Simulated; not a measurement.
# Pt4Dy2, HSE06: a self-consistent calculation at fixed positions

Program: an electronic-structure code (development build), plane waves with its own PAW datasets. The cell is a known structure type with other elements put in, at an estimated volume. It was generated, and needn't be a real material.

## Input

Lengths are in Å, energies in eV and positions fractional. Keys for the starting density, mixing and convergence are left out.

```yaml
crystal:
  lattice:
    - [0.0, 3.724538, 3.724538]
    - [3.724538, 0.0, 3.724538]
    - [3.724538, 3.724538, 0.0]
  atoms:
    - { symbol: Pt, position: [0.625, 0.625, 0.625] }
    - { symbol: Pt, position: [0.125, 0.625, 0.625] }
    - { symbol: Pt, position: [0.625, 0.625, 0.125] }
    - { symbol: Pt, position: [0.625, 0.125, 0.625] }
    - { symbol: Dy, position: [0.0, 0.0, 0.0], spin: 5.0 }
    - { symbol: Dy, position: [0.25, 0.25, 0.25], spin: 5.0 }
kpoints:
  mp_grid: { grid: [3, 3, 3], shift: [0, 0, 0] }
magnetization:
  spin_polarized: true
scf:
  occupations: { method: fermi_dirac, width: 0.0975 }
hamiltonian:
  pseudopotentials: { kind: paw }
  xc: hse06
basis:
  ecutwfc: 420
```

## Result

The hybrid ran on the mesh above. Its free energy and density were then corrected to a 4×4×4 mesh, by adding the change that a PBE run showed between the two meshes.

- Free energy: -71320.1320 eV per cell, -11886.6887 eV per atom (its zero depends on the PAW datasets)
- Valence electrons: 112
- Spin: collinear
- Total spin moment of the cell: about 10.8 μB

Electrons near each atom are the smooth valence density's integral over a sphere (radii in Å: Pt 1.40, Dy 1.40). The spheres may overlap, only waves up to 11 Å⁻¹ are summed, and the values aren't ionic charges. The spin moments are the program's own, from other spheres that don't overlap.

| Atom | Electrons | Spin moment, μB |
|---|---|---|
| Pt 1 | 17.36 | -0.01 |
| Pt 2 | 17.37 | -0.02 |
| Pt 3 | 17.37 | -0.02 |
| Pt 4 | 17.37 | -0.02 |
| Dy 5 | 17.79 | 5.12 |
| Dy 6 | 17.79 | 5.12 |

Long-wave Fourier components of the smooth valence density, as its integral over the cell times exp(-iG·r), in electrons:

| h k l | d, Å | Re | Im |
|---|---|---|---|
| 0 1 0 | 4.301 | -4.38 | 4.38 |
| 1 0 0 | 4.301 | -4.38 | 4.38 |
| 0 0 1 | 4.301 | -4.38 | 4.38 |
| 1 1 1 | 4.301 | -4.38 | -4.38 |
| 1 -1 0 | 2.634 | 22.4 | 0.00 |
| 0 1 -1 | 2.634 | 22.4 | 0.00 |
| 1 0 -1 | 2.634 | 22.4 | 0.00 |
| 1 2 1 | 2.634 | 22.4 | 0.00 |
| 2 1 1 | 2.634 | 22.4 | 0.00 |
| 1 1 2 | 2.634 | 22.4 | 0.00 |
| 0 2 1 | 2.246 | 20.6 | 20.6 |
| 1 2 0 | 2.246 | 20.6 | 20.6 |
| 1 -1 1 | 2.246 | 20.6 | -20.6 |
| 1 -1 -1 | 2.246 | 20.6 | 20.6 |

This state isn't known to be the ground state. A hybrid can settle in a wrong state on a partly filled d or f shell, so these values are doubtful.
